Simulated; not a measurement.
# IrO6Ba2Sr, PBE: a self-consistent calculation at fixed positions

Program: an electronic-structure code (development build), plane waves with its own PAW datasets. The cell matches entry 4030607 of the Crystallography Open Database, at 0.981 times its volume per atom.

## Input

Lengths are in Å, energies in eV and positions fractional. Keys for the starting density, mixing and convergence are left out.

```yaml
crystal:
  lattice:
    - [5.987022, 0.0, 0.0]
    - [2.949967, 5.209812, 0.0]
    - [2.949967, 1.719681, 4.917804]
  atoms:
    - { symbol: Ir, position: [0.5, 0.5, 0.5] }
    - { symbol: O, position: [0.7222, 0.7222, 0.2747] }
    - { symbol: O, position: [0.2747, 0.7222, 0.7222] }
    - { symbol: O, position: [0.7222, 0.2747, 0.7222] }
    - { symbol: O, position: [0.2778, 0.2778, 0.7253] }
    - { symbol: O, position: [0.2778, 0.7253, 0.2778] }
    - { symbol: O, position: [0.7253, 0.2778, 0.2778] }
    - { symbol: Ba, position: [0.2505, 0.2505, 0.2505] }
    - { symbol: Ba, position: [0.7495, 0.7495, 0.7495] }
    - { symbol: Sr, position: [0.0, 0.0, 0.0] }
kpoints:
  mp_grid: { grid: [4, 4, 4], shift: [0.0, 0.0, 0.0] }
magnetization:
  spin_polarized: false
scf:
  occupations: { method: fermi_dirac, width: 0.0658 }
  lower_state_search: "off"
hamiltonian:
  pseudopotentials: { kind: paw }
  xc: pbe
basis:
  ecutwfc: 420
```

## Result

- Free energy: -30788.6412 eV per cell, -3078.8641 eV per atom (its zero depends on the PAW datasets)
- Energy extrapolated to zero smearing: -30788.5782 eV per cell
- Valence electrons: 83
- k-points at the start of the run: 13
- Spin: not polarised

Electrons near each atom are the smooth valence density's integral over a sphere (radii in Å: Ir 1.40, O 0.95, Ba 1.40, Sr 1.40). The spheres may overlap, only waves up to 11 Å⁻¹ are summed, and the values aren't ionic charges.

| Atom | Electrons |
|---|---|
| Ir 1 | 17.30 |
| O 2 | 5.71 |
| O 3 | 5.71 |
| O 4 | 5.71 |
| O 5 | 5.71 |
| O 6 | 5.71 |
| O 7 | 5.71 |
| Ba 8 | 7.34 |
| Ba 9 | 7.34 |
| Sr 10 | 8.35 |

Long-wave Fourier components of the smooth valence density, as its integral over the cell times exp(-iG·r), in electrons:

| h k l | d, Å | Re | Im |
|---|---|---|---|
| 0 0 1 | 4.918 | -11.7 | 0.00 |
| 0 1 0 | 4.918 | -11.7 | 0.00 |
| 1 0 0 | 4.918 | -11.7 | 0.00 |
| 1 1 1 | 4.871 | -12.4 | 0.00 |
| 0 1 1 | 4.249 | 19.1 | 0.00 |
| 1 0 1 | 4.249 | 19.1 | 0.00 |
| 1 1 0 | 4.249 | 19.1 | 0.00 |
| 1 0 -1 | 3.015 | 13.2 | 0.00 |
| 1 -1 0 | 3.015 | 13.2 | 0.00 |
| 0 1 -1 | 3.015 | 13.2 | 0.00 |
| 1 2 1 | 2.993 | 13.2 | 0.00 |
| 1 1 2 | 2.993 | 13.2 | 0.00 |
| 2 1 1 | 2.993 | 13.2 | 0.00 |
| 1 1 -1 | 2.571 | -2.99 | 0.00 |

This state isn't known to be the ground state.
